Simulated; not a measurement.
# Pd5NiSe, PBE: a self-consistent calculation at fixed positions

Program: an electronic-structure code (development build), plane waves with its own PAW datasets. The cell is a known structure type with other elements put in, then strained and with its atoms displaced. It was generated, and needn't be a real material.

## Input

Lengths are in Å, energies in eV and positions fractional. Keys for the starting density, mixing and convergence are left out.

```yaml
crystal:
  lattice:
    - [3.891185, 0.01934, 0.067528]
    - [0.01934, 4.003874, -0.051474]
    - [0.118603, -0.090406, 6.84777]
  atoms:
    - { symbol: Pd, position: [0.500777, 0.02907, 0.732688] }
    - { symbol: Pd, position: [0.00818, 0.486316, 0.70617] }
    - { symbol: Pd, position: [0.498173, 0.992681, 0.265571] }
    - { symbol: Pd, position: [0.984848, 0.498886, 0.278879] }
    - { symbol: Pd, position: [0.005181, 0.997006, 0.999637] }
    - { symbol: Ni, position: [0.50552, 0.501504, 0.013992] }
    - { symbol: Se, position: [0.988759, 0.012582, 0.506114] }
kpoints:
  mp_grid: { grid: [5, 5, 3], shift: [0.5, 0.5, 0.5] }
magnetization:
  spin_polarized: false
scf:
  occupations: { method: cold, width: 0.0838 }
  lower_state_search: "off"
hamiltonian:
  pseudopotentials: { kind: paw }
  xc: pbe
basis:
  ecutwfc: 420
```

## Result

- Free energy: -46172.8971 eV per cell, -6596.1282 eV per atom (its zero depends on the PAW datasets)
- Energy extrapolated to zero smearing: -46172.9022 eV per cell
- Valence electrons: 124
- k-points at the start of the run: 38
- Spin: not polarised

Electrons near each atom are the smooth valence density's integral over a sphere (radii in Å: Pd 1.40, Ni 1.38, Se 1.40). The spheres may overlap, only waves up to 11 Å⁻¹ are summed, and the values aren't ionic charges.

| Atom | Electrons |
|---|---|
| Pd 1 | 17.48 |
| Pd 2 | 17.46 |
| Pd 3 | 17.46 |
| Pd 4 | 17.43 |
| Pd 5 | 17.36 |
| Ni 6 | 17.46 |
| Se 7 | 15.52 |

Long-wave Fourier components of the smooth valence density, as its integral over the cell times exp(-iG·r), in electrons:

| h k l | d, Å | Re | Im |
|---|---|---|---|
| 0 0 1 | 6.843 | 7.93 | -1.26 |
| 0 1 0 | 4.003 | 11.0 | -3.78 |
| 1 0 0 | 3.889 | 10.9 | 1.47 |
| 0 1 -1 | 3.495 | -14.0 | -0.03 |
| 1 0 1 | 3.433 | -14.7 | 0.74 |
| 0 0 2 | 3.421 | -9.25 | -5.80 |
| 0 1 1 | 3.416 | -6.05 | 3.65 |
| 1 0 -1 | 3.332 | -17.7 | -2.26 |
| 1 1 0 | 2.804 | -9.26 | -0.92 |
| 1 -1 0 | 2.775 | -9.17 | -0.36 |
| 0 1 -2 | 2.635 | 7.08 | -1.30 |
| 1 0 2 | 2.615 | 9.00 | 0.36 |
| 1 -1 1 | 2.611 | 19.7 | -2.65 |
| 1 1 1 | 2.601 | 16.5 | -0.84 |

This state isn't known to be the ground state.
